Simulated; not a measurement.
# Mn2Se4Cs4, r2SCAN: a self-consistent calculation at fixed positions

Program: an electronic-structure code (development build), plane waves with its own PAW datasets. The cell matches entry 1539896 of the Crystallography Open Database, at 1.045 times its volume per atom.

## Input

Lengths are in Å, energies in eV and positions fractional. Keys for the starting density, mixing and convergence are left out.

```yaml
crystal:
  lattice:
    - [0.0, 0.0, 6.78273]
    - [7.701098, 0.0, 0.0]
    - [3.850549, 7.267283, -3.391365]
  atoms:
    - { symbol: Mn, position: [0.25, 0.0, 0.0] }
    - { symbol: Mn, position: [0.75, 0.0, 0.0] }
    - { symbol: Se, position: [0.90209, 0.27841, 0.80418] }
    - { symbol: Se, position: [0.09791, 0.72159, 0.19582] }
    - { symbol: Se, position: [0.59791, 0.08259, 0.19582] }
    - { symbol: Se, position: [0.40209, 0.91741, 0.80418] }
    - { symbol: Cs, position: [0.14886, 0.19093, 0.29772] }
    - { symbol: Cs, position: [0.85114, 0.80907, 0.70228] }
    - { symbol: Cs, position: [0.35114, 0.48865, 0.70228] }
    - { symbol: Cs, position: [0.64886, 0.51135, 0.29772] }
kpoints:
  mp_grid: { grid: [3, 3, 3], shift: [0.0, 0.0, 0.5] }
magnetization:
  spin_polarized: false
scf:
  occupations: { method: fermi_dirac }
  lower_state_search: "off"
hamiltonian:
  pseudopotentials: { kind: paw }
  xc: r2scan
basis:
  ecutwfc: 500
```

## Result

- Free energy: -52469.2361 eV per cell, -5246.9236 eV per atom (its zero depends on the PAW datasets)
- Energy extrapolated to zero smearing: -52469.0043 eV per cell
- Valence electrons: 130
- k-points at the start of the run: 8
- Spin: not polarised

Electrons near each atom are the smooth valence density's integral over a sphere (radii in Å: Mn 1.40, Se 1.40, Cs 1.40). The spheres may overlap, only waves up to 11 Å⁻¹ are summed, and the values aren't ionic charges.

| Atom | Electrons |
|---|---|
| Mn 1 | 14.10 |
| Mn 2 | 14.10 |
| Se 3 | 15.01 |
| Se 4 | 15.01 |
| Se 5 | 15.01 |
| Se 6 | 15.01 |
| Cs 7 | 6.69 |
| Cs 8 | 6.69 |
| Cs 9 | 6.69 |
| Cs 10 | 6.69 |

Long-wave Fourier components of the smooth valence density, as its integral over the cell times exp(-iG·r), in electrons:

| h k l | d, Å | Re | Im |
|---|---|---|---|
| 0 0 1 | 7.267 | 39.5 | 0.00 |
| 0 1 0 | 6.805 | 39.3 | 0.00 |
| 0 1 1 | 6.805 | 39.3 | 0.00 |
| 1 1 1 | 4.169 | 28.9 | 0.00 |
| 1 1 -1 | 4.169 | -28.9 | 0.00 |
| 1 -1 0 | 4.169 | -28.9 | 0.00 |
| 1 -1 -2 | 4.169 | 28.9 | 0.00 |
| 0 1 2 | 4.101 | 27.6 | 0.00 |
| 0 1 -1 | 4.101 | 27.6 | 0.00 |
| 0 2 1 | 3.850 | -16.6 | 0.00 |
| 0 0 2 | 3.634 | -28.8 | 0.00 |
| 0 2 0 | 3.402 | 13.8 | 0.00 |
| 0 2 2 | 3.402 | 13.8 | 0.00 |
| 2 0 -1 | 3.391 | 39.9 | 0.00 |

This state isn't known to be the ground state.
